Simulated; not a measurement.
# K2Fe4S6, a composed functional: a self-consistent calculation at fixed positions

Program: an electronic-structure code (development build), plane waves with its own PAW datasets. The cell is a known structure type with other elements put in, at an estimated volume. It was generated, and needn't be a real material.

## Input

Lengths are in Å, energies in eV and positions fractional. Keys for the starting density, mixing and convergence are left out.

```yaml
crystal:
  lattice:
    - [4.541044, 5.537245, 0.0]
    - [4.541044, -5.537245, 0.0]
    - [0.0, 0.0, -5.363438]
  atoms:
    - { symbol: K, position: [0.6687, 0.3313, 0.75] }
    - { symbol: K, position: [0.3313, 0.6687, 0.25] }
    - { symbol: Fe, position: [0.8523, 0.8523, 0.0] }
    - { symbol: Fe, position: [0.1477, 0.1477, 0.5] }
    - { symbol: Fe, position: [0.1477, 0.1477, 0.0] }
    - { symbol: Fe, position: [0.8523, 0.8523, 0.5] }
    - { symbol: S, position: [0.1151, 0.8849, 0.75] }
    - { symbol: S, position: [0.8849, 0.1151, 0.25] }
    - { symbol: S, position: [0.6158, 0.8354, 0.75] }
    - { symbol: S, position: [0.3842, 0.1646, 0.25] }
    - { symbol: S, position: [0.8354, 0.6158, 0.25] }
    - { symbol: S, position: [0.1646, 0.3842, 0.75] }
kpoints:
  mp_grid: { grid: [3, 3, 4], shift: [0.0, 0.0, 0.5] }
magnetization:
  spin_polarized: false
scf:
  occupations: { method: fermi_dirac }
  lower_state_search: "off"
hamiltonian:
  pseudopotentials: { kind: paw }
  xc: { exchange: { pbe: 0.78, rpbe: 0.22 }, correlation: pbesol }
basis:
  ecutwfc: 420
```

## Result

- Free energy: -26469.6527 eV per cell, -2205.8044 eV per atom (its zero depends on the PAW datasets)
- Energy extrapolated to zero smearing: -26469.5091 eV per cell
- Valence electrons: 118
- k-points at the start of the run: 8
- Spin: not polarised

Electrons near each atom are the smooth valence density's integral over a sphere (radii in Å: K 1.40, Fe 1.40, S 1.32). The spheres may overlap, only waves up to 11 Å⁻¹ are summed, and the values aren't ionic charges.

| Atom | Electrons |
|---|---|
| K 1 | 7.79 |
| K 2 | 7.79 |
| Fe 3 | 16.22 |
| Fe 4 | 16.22 |
| Fe 5 | 16.22 |
| Fe 6 | 16.22 |
| S 7 | 5.48 |
| S 8 | 5.48 |
| S 9 | 5.44 |
| S 10 | 5.44 |
| S 11 | 5.44 |
| S 12 | 5.44 |

Long-wave Fourier components of the smooth valence density, as its integral over the cell times exp(-iG·r), in electrons:

| h k l | d, Å | Re | Im |
|---|---|---|---|
| 1 0 0 | 7.023 | 33.4 | 0.00 |
| 0 1 0 | 7.023 | 33.4 | 0.00 |
| 1 -1 0 | 5.537 | 54.4 | 0.00 |
| 1 1 0 | 4.541 | -9.93 | 0.00 |
| 0 1 1 | 4.263 | 4.38 | 0.00 |
| 0 1 -1 | 4.263 | -4.38 | 0.00 |
| 1 0 1 | 4.263 | -4.38 | 0.00 |
| 1 0 -1 | 4.263 | 4.38 | 0.00 |
| 1 -1 1 | 3.853 | 3.11 | 0.00 |
| 1 -1 -1 | 3.853 | -3.11 | 0.00 |
| 2 0 0 | 3.511 | -21.5 | 0.00 |
| 0 2 0 | 3.511 | -21.5 | 0.00 |
| 2 -1 0 | 3.420 | 37.8 | 0.00 |
| 1 -2 0 | 3.420 | 37.8 | 0.00 |

This state isn't known to be the ground state.
